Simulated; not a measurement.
# Mg3Si2, PBE: a self-consistent calculation at fixed positions

Program: an electronic-structure code (development build), plane waves with its own PAW datasets. The cell is a known structure type with other elements put in, then strained and with its atoms displaced. It was generated, and needn't be a real material.

## Input

Lengths are in Å, energies in eV and positions fractional. Keys for the starting density, mixing and convergence are left out.

```yaml
crystal:
  lattice:
    - [4.244369, 0.091716, -0.037204]
    - [0.091716, 3.870124, -0.115355]
    - [-0.050466, -0.156476, 5.465746]
  atoms:
    - { symbol: Mg, position: [0.005947, 0.498823, 0.494205] }
    - { symbol: Mg, position: [0.495163, 0.01286, 0.498569] }
    - { symbol: Si, position: [0.491874, 0.494015, 0.233824] }
    - { symbol: Si, position: [0.505613, 0.499833, 0.758998] }
    - { symbol: Mg, position: [0.993056, 0.002124, 0.006264] }
kpoints:
  mp_grid: { grid: [4, 5, 4], shift: [0.0, 0.5, 0.0] }
magnetization:
  spin_polarized: false
scf:
  occupations: { method: cold, width: 0.0607 }
  lower_state_search: "off"
hamiltonian:
  pseudopotentials: { kind: paw }
  xc: pbe
basis:
  ecutwfc: 420
```

## Result

- Free energy: -7041.1842 eV per cell, -1408.2368 eV per atom (its zero depends on the PAW datasets)
- Energy extrapolated to zero smearing: -7041.1839 eV per cell
- Valence electrons: 38
- k-points at the start of the run: 42
- Spin: not polarised

Electrons near each atom are the smooth valence density's integral over a sphere (radii in Å: Mg 1.40, Si 1.40). The spheres may overlap, only waves up to 11 Å⁻¹ are summed, and the values aren't ionic charges.

| Atom | Electrons |
|---|---|
| Mg 1 | 9.29 |
| Mg 2 | 9.56 |
| Si 3 | 3.44 |
| Si 4 | 3.44 |
| Mg 5 | 8.73 |

Long-wave Fourier components of the smooth valence density, as its integral over the cell times exp(-iG·r), in electrons:

| h k l | d, Å | Re | Im |
|---|---|---|---|
| 0 0 1 | 5.458 | -8.42 | -0.73 |
| 1 0 0 | 4.241 | 3.66 | -0.24 |
| 0 1 0 | 3.862 | 4.00 | -0.89 |
| 1 0 -1 | 3.375 | 7.38 | 1.34 |
| 1 0 1 | 3.323 | 7.08 | 0.33 |
| 0 1 -1 | 3.243 | 7.22 | 0.65 |
| 0 1 1 | 3.070 | 6.98 | 0.45 |
| 1 1 0 | 2.921 | -5.11 | 0.85 |
| 1 -1 0 | 2.794 | -5.24 | -0.09 |
| 0 0 2 | 2.729 | 18.5 | 0.00 |
| 1 1 -1 | 2.636 | 20.0 | -0.39 |
| 1 -1 1 | 2.519 | 19.6 | 0.84 |
| 1 1 1 | 2.519 | 19.6 | -0.30 |
| 1 -1 -1 | 2.456 | 19.2 | 0.76 |

This state isn't known to be the ground state.
